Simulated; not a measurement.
# ZnPtC6N6, a composed functional: a self-consistent calculation at fixed positions

Program: an electronic-structure code (development build), plane waves with its own PAW datasets. The cell is strained, with displaced atoms. It was generated, and needn't be a real material.

## Input

Lengths are in Å, energies in eV and positions fractional. Keys for the starting density, mixing and convergence are left out.

```yaml
crystal:
  lattice:
    - [-0.03652299, 5.16908682, 5.19542515]
    - [5.15987694, -0.00385825, 5.16276041]
    - [5.22429924, 5.20084439, -0.06828055]
  atoms:
    - { symbol: Zn, position: [0.49608338, 0.50186774, 0.50372391] }
    - { symbol: Pt, position: [0.99932934, 0.00349634, 0.99695774] }
    - { symbol: C, position: [0.19585243, 0.19256563, 0.80500235] }
    - { symbol: C, position: [0.80781664, 0.80745013, 0.19334333] }
    - { symbol: C, position: [0.80862809, 0.19192662, 0.19281945] }
    - { symbol: C, position: [0.19579601, 0.80153715, 0.80776416] }
    - { symbol: C, position: [0.19638611, 0.80164758, 0.19125345] }
    - { symbol: C, position: [0.80557718, 0.19584706, 0.80392568] }
    - { symbol: "N", position: [0.2973456, 0.29085877, 0.70694049] }
    - { symbol: "N", position: [0.70201983, 0.70457267, 0.29862318] }
    - { symbol: "N", position: [0.70394504, 0.29755357, 0.29744733] }
    - { symbol: "N", position: [0.29445337, 0.70090244, 0.70391002] }
    - { symbol: "N", position: [0.29841292, 0.70707611, 0.29482715] }
    - { symbol: "N", position: [0.69931594, 0.29790738, 0.7048216] }
kpoints:
  mp_grid: { grid: [3, 3, 3], shift: [0.5, 0.5, 0.5] }
magnetization:
  spin_polarized: false
scf:
  occupations: { method: fermi_dirac, width: 0.1043 }
  lower_state_search: "off"
hamiltonian:
  pseudopotentials: { kind: paw }
  xc:
    exchange: { pbe: { weight: 1.0, kappa: 0.672, mu: 0.1838 } }
    correlation: { pbe: { weight: 1.0, beta: 0.0413 } }
basis:
  ecutwfc: 420
```

## Result

- Free energy: -19578.1758 eV per cell, -1398.4411 eV per atom (its zero depends on the PAW datasets)
- Energy extrapolated to zero smearing: -19578.1758 eV per cell
- Valence electrons: 84
- k-points at the start of the run: 14
- Spin: not polarised

Electrons near each atom are the smooth valence density's integral over a sphere (radii in Å: Zn 1.40, Pt 1.40, C 1.06, N 1.02). The spheres may overlap, only waves up to 11 Å⁻¹ are summed, and the values aren't ionic charges.

| Atom | Electrons |
|---|---|
| Zn 1 | 11.54 |
| Pt 2 | 17.79 |
| C 3 | 5.19 |
| C 4 | 4.97 |
| C 5 | 4.95 |
| C 6 | 5.05 |
| C 7 | 5.05 |
| C 8 | 5.08 |
| N 9 | 5.64 |
| N 10 | 5.51 |
| N 11 | 5.49 |
| N 12 | 5.58 |
| N 13 | 5.57 |
| N 14 | 5.58 |

Long-wave Fourier components of the smooth valence density, as its integral over the cell times exp(-iG·r), in electrons:

| h k l | d, Å | Re | Im |
|---|---|---|---|
| 0 0 1 | 6.072 | 4.18 | 0.65 |
| 1 0 0 | 6.022 | 3.79 | -0.30 |
| 0 1 0 | 5.973 | 4.00 | -0.17 |
| 1 1 1 | 5.967 | 3.85 | 0.17 |
| 1 1 0 | 5.212 | 43.5 | -0.14 |
| 0 1 1 | 5.210 | 43.6 | -0.47 |
| 1 0 1 | 5.187 | 43.5 | -0.02 |
| 1 0 -1 | 3.721 | 13.9 | 0.12 |
| 0 1 -1 | 3.689 | 13.5 | -0.27 |
| 1 1 2 | 3.685 | 14.0 | -0.32 |
| 1 -1 0 | 3.666 | 13.7 | 0.55 |
| 2 1 1 | 3.664 | 13.9 | 0.26 |
| 1 2 1 | 3.650 | 13.8 | -0.74 |
| 1 1 -1 | 3.166 | 3.43 | -0.51 |

This state isn't known to be the ground state.
